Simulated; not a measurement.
# Nb3O3Ca, B3LYP: a self-consistent calculation at fixed positions

Program: an electronic-structure code (development build), plane waves with its own PAW datasets. The cell is a crystal's, with a point defect. It was generated, and needn't be a real material.

## Input

Lengths are in Å, energies in eV and positions fractional. Keys for the starting density, mixing and convergence are left out.

```yaml
crystal:
  lattice:
    - [4.797661, 0.000664, -0.011383]
    - [0.000664, 4.734556, 0.035955]
    - [-0.011383, 0.035955, 4.765163]
  atoms:
    - { symbol: Nb, position: [0.021841, 0.496708, 0.539296] }
    - { symbol: Nb, position: [0.506322, 0.061349, 0.547568] }
    - { symbol: Nb, position: [0.54224, 0.535776, 0.992836] }
    - { symbol: O, position: [0.481682, 0.075435, 0.976151] }
    - { symbol: O, position: [0.037933, 0.476313, 0.946521] }
    - { symbol: O, position: [0.987808, 0.000959, 0.479383] }
    - { symbol: Ca, position: [0.982519, 0.057457, 0.964257] }
kpoints:
  mp_grid: { grid: [2, 2, 2], shift: [0, 0, 0] }
magnetization:
  spin_polarized: false
scf:
  occupations: { method: fermi_dirac }
hamiltonian:
  pseudopotentials: { kind: paw }
  xc: b3lyp
basis:
  ecutwfc: 420
```

## Result

The hybrid ran on the mesh above. Its free energy and density were then corrected to a 4×4×4 mesh, by adding the change that a BLYP run showed between the two meshes.

- Free energy: -17222.7887 eV per cell, -2460.3984 eV per atom (its zero depends on the PAW datasets)
- Valence electrons: 67
- k-points at the start of the run: 8
- Spin: not polarised

Electrons near each atom are the smooth valence density's integral over a sphere (radii in Å: Nb 1.40, O 0.95, Ca 1.40). The spheres may overlap, only waves up to 11 Å⁻¹ are summed, and the values aren't ionic charges.

| Atom | Electrons |
|---|---|
| Nb 1 | 11.28 |
| Nb 2 | 11.16 |
| Nb 3 | 11.11 |
| O 4 | 5.73 |
| O 5 | 5.80 |
| O 6 | 5.66 |
| Ca 7 | 8.95 |

Long-wave Fourier components of the smooth valence density, as its integral over the cell times exp(-iG·r), in electrons:

| h k l | d, Å | Re | Im |
|---|---|---|---|
| 1 0 0 | 4.798 | 3.12 | 1.07 |
| 0 0 1 | 4.765 | 3.30 | 9.36 |
| 0 1 0 | 4.734 | 1.56 | -7.68 |
| 1 0 -1 | 3.389 | -6.59 | 0.59 |
| 0 1 1 | 3.384 | -4.02 | -0.81 |
| 1 0 1 | 3.373 | -5.71 | 2.17 |
| 1 1 0 | 3.370 | -5.89 | 1.22 |
| 1 -1 0 | 3.369 | -4.77 | 0.67 |
| 0 1 -1 | 3.333 | -7.62 | -0.01 |
| 1 -1 -1 | 2.769 | 11.0 | 6.24 |
| 1 1 1 | 2.761 | 8.60 | -10.1 |
| 1 1 -1 | 2.742 | 10.1 | -1.31 |
| 1 -1 1 | 2.733 | 10.0 | -2.31 |
| 2 0 0 | 2.399 | 29.3 | -3.61 |

This state isn't known to be the ground state.
